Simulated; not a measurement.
# PtCoF6, PBE +U: a self-consistent calculation at fixed positions

Program: an electronic-structure code (development build), plane waves with its own PAW datasets. The cell is strained, with displaced atoms. It was generated, and needn't be a real material.

## Input

Lengths are in Å, energies in eV and positions fractional. Keys for the starting density, mixing and convergence are left out.

```yaml
crystal:
  lattice:
    - [4.942105, 0.002555, -0.014414]
    - [-2.46884, 4.211927, -0.001918]
    - [-0.014746, -2.8185, 4.542879]
  atoms:
    - { symbol: Pt, position: [0.005027, 0.012378, 0.001507] }
    - { symbol: Co, position: [0.500315, 0.004525, 0.486344] }
    - { symbol: F, position: [0.256244, 0.902496, 0.777542] }
    - { symbol: F, position: [0.848645, 0.108342, 0.775083] }
    - { symbol: F, position: [0.620897, 0.494887, 0.740765] }
    - { symbol: F, position: [0.781134, 0.143062, 0.248887] }
    - { symbol: F, position: [0.109509, 0.890922, 0.239411] }
    - { symbol: F, position: [0.350901, 0.478222, 0.248109] }
kpoints:
  mp_grid: { grid: [5, 5, 4], shift: [0.5, 0.5, 0.5] }
magnetization:
  spin_polarized: true
scf:
  occupations: { method: fermi_dirac, width: 0.034 }
hamiltonian:
  pseudopotentials: { kind: paw }
  xc: pbe
  hubbard:
    projectors: all-electron-ortho-atomic
    sites: [{ species: Co, l: d, u_eff: 2.31 }]
basis:
  ecutwfc: 420
```

## Result

- Free energy: -22492.0923 eV per cell, -2811.5115 eV per atom (its zero depends on the PAW datasets)
- Energy extrapolated to zero smearing: -22492.0923 eV per cell
- Valence electrons: 77
- k-points at the start of the run: 50
- Spin: collinear
- Total spin moment of the cell: about 3.0 μB

Electrons near each atom are the smooth valence density's integral over a sphere (radii in Å: Pt 1.40, Co 1.39, F 0.96). The spheres may overlap, only waves up to 11 Å⁻¹ are summed, and the values aren't ionic charges. The spin moments are the program's own, from other spheres that don't overlap.

| Atom | Electrons | Spin moment, μB |
|---|---|---|
| Pt 1 | 18.92 | 0.04 |
| Co 2 | 16.79 | 2.48 |
| F 3 | 6.82 | 0.03 |
| F 4 | 6.89 | 0.02 |
| F 5 | 6.77 | 0.04 |
| F 6 | 6.83 | 0.03 |
| F 7 | 6.86 | 0.04 |
| F 8 | 6.87 | 0.03 |

Eigenvalues of the Hubbard occupation matrices (spin up; spin down):

- Co 2 3d: 0.98 0.99 1.00 1.00 1.00; 0.06 0.10 0.12 0.99 0.99

Long-wave Fourier components of the smooth valence density, as the integral over the cell of the density times exp(-iG·r), in electrons:

| h k l | d, Å | Re | Im |
|---|---|---|---|
| 0 0 1 | 4.537 | 1.72 | -1.48 |
| 1 -1 0 | 4.070 | 0.85 | 0.15 |
| 1 0 0 | 4.061 | 0.32 | -0.09 |
| 0 1 -1 | 4.030 | 2.63 | -0.10 |
| 1 0 -1 | 3.626 | 32.2 | 1.13 |
| 1 -1 1 | 3.607 | 30.5 | 0.81 |
| 0 1 0 | 3.575 | 31.2 | -3.52 |
| 1 -1 -1 | 2.663 | 15.3 | 0.88 |
| 0 1 -2 | 2.653 | 15.8 | -3.74 |
| 1 0 1 | 2.651 | 17.0 | -2.89 |
| 2 -1 0 | 2.471 | 6.25 | -0.49 |
| 1 1 -1 | 2.443 | 8.62 | -1.76 |
| 1 -2 1 | 2.441 | 5.28 | 2.18 |
| 1 0 -2 | 2.302 | -3.71 | 0.74 |

This state isn't known to be the ground state.
